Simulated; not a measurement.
# Mg5RbIr2, PBE: a self-consistent calculation at fixed positions

Program: an electronic-structure code (development build), plane waves with its own PAW datasets. The cell is a crystal's, with a point defect. It was generated, and needn't be a real material.

## Input

Lengths are in Å, energies in eV and positions fractional. Keys for the starting density, mixing and convergence are left out.

```yaml
crystal:
  lattice:
    - [4.620536, 0.014579, -0.086972]
    - [-2.297642, 4.279995, 0.143147]
    - [-0.15733, 0.208174, 8.828168]
  atoms:
    - { symbol: Mg, position: [0.335465, 0.669482, 0.603976] }
    - { symbol: Mg, position: [0.678978, 0.336262, 0.081305] }
    - { symbol: Rb, position: [0.362239, 0.721628, 0.925756] }
    - { symbol: Mg, position: [0.684065, 0.365319, 0.4207] }
    - { symbol: Mg, position: [0.012786, 0.990565, 0.230666] }
    - { symbol: Mg, position: [0.977417, 0.965786, 0.76368] }
    - { symbol: Ir, position: [0.326986, 0.631536, 0.302607], spin: 1, spin_axis: [0.16414, 0.94076, -0.2967] }
    - { symbol: Ir, position: [0.640637, 0.320894, 0.759654], spin: 1, spin_axis: [0.98983, -0.13074, 0.05614] }
kpoints:
  mp_grid: { grid: [5, 4, 2], shift: [0.0, 0.0, 0.0] }
magnetization:
  noncollinear: true
  spin_orbit: false
scf:
  occupations: { method: fermi_dirac, width: 0.1112 }
hamiltonian:
  pseudopotentials: { kind: paw }
  xc: pbe
basis:
  ecutwfc: 420
```

## Result

- Free energy: -36755.2435 eV per cell, -4594.4054 eV per atom (its zero depends on the PAW datasets)
- Energy extrapolated to zero smearing: -36755.1855 eV per cell
- Valence electrons: 93
- k-points at the start of the run: 22
- Spin: spinor wavefunctions, with every site's spin moment under 0.01 μB

Electrons near each atom are the smooth valence density's integral over a sphere (radii in Å: Mg 1.40, Rb 1.40, Ir 1.40). The spheres may overlap, only waves up to 11 Å⁻¹ are summed, and the values aren't ionic charges.

| Atom | Electrons |
|---|---|
| Mg 1 | 8.97 |
| Mg 2 | 8.90 |
| Rb 3 | 7.68 |
| Mg 4 | 8.93 |
| Mg 5 | 8.96 |
| Mg 6 | 9.05 |
| Ir 7 | 15.83 |
| Ir 8 | 15.89 |

Long-wave Fourier components of the smooth valence density, as its integral over the cell times exp(-iG·r), in electrons:

| h k l | d, Å | Re | Im |
|---|---|---|---|
| 0 0 1 | 8.816 | -2.67 | 1.11 |
| 0 0 2 | 4.408 | -25.2 | 6.04 |
| 0 1 0 | 4.284 | -13.1 | -0.15 |
| 1 0 0 | 4.078 | -12.5 | 2.38 |
| 1 -1 0 | 4.053 | -9.06 | -3.88 |
| 0 1 1 | 3.926 | 13.1 | -0.63 |
| 0 1 -1 | 3.784 | 1.44 | -8.95 |
| 1 -1 -1 | 3.761 | -6.92 | -4.26 |
| 1 0 -1 | 3.716 | 11.2 | 8.78 |
| 1 0 1 | 3.687 | -5.43 | 2.46 |
| 1 -1 1 | 3.608 | 10.1 | -6.97 |
| 0 1 2 | 3.147 | -11.7 | -4.13 |
| 1 -1 -2 | 3.068 | -12.0 | 1.02 |
| 1 0 -2 | 3.009 | -10.4 | 4.76 |

This state isn't known to be the ground state.
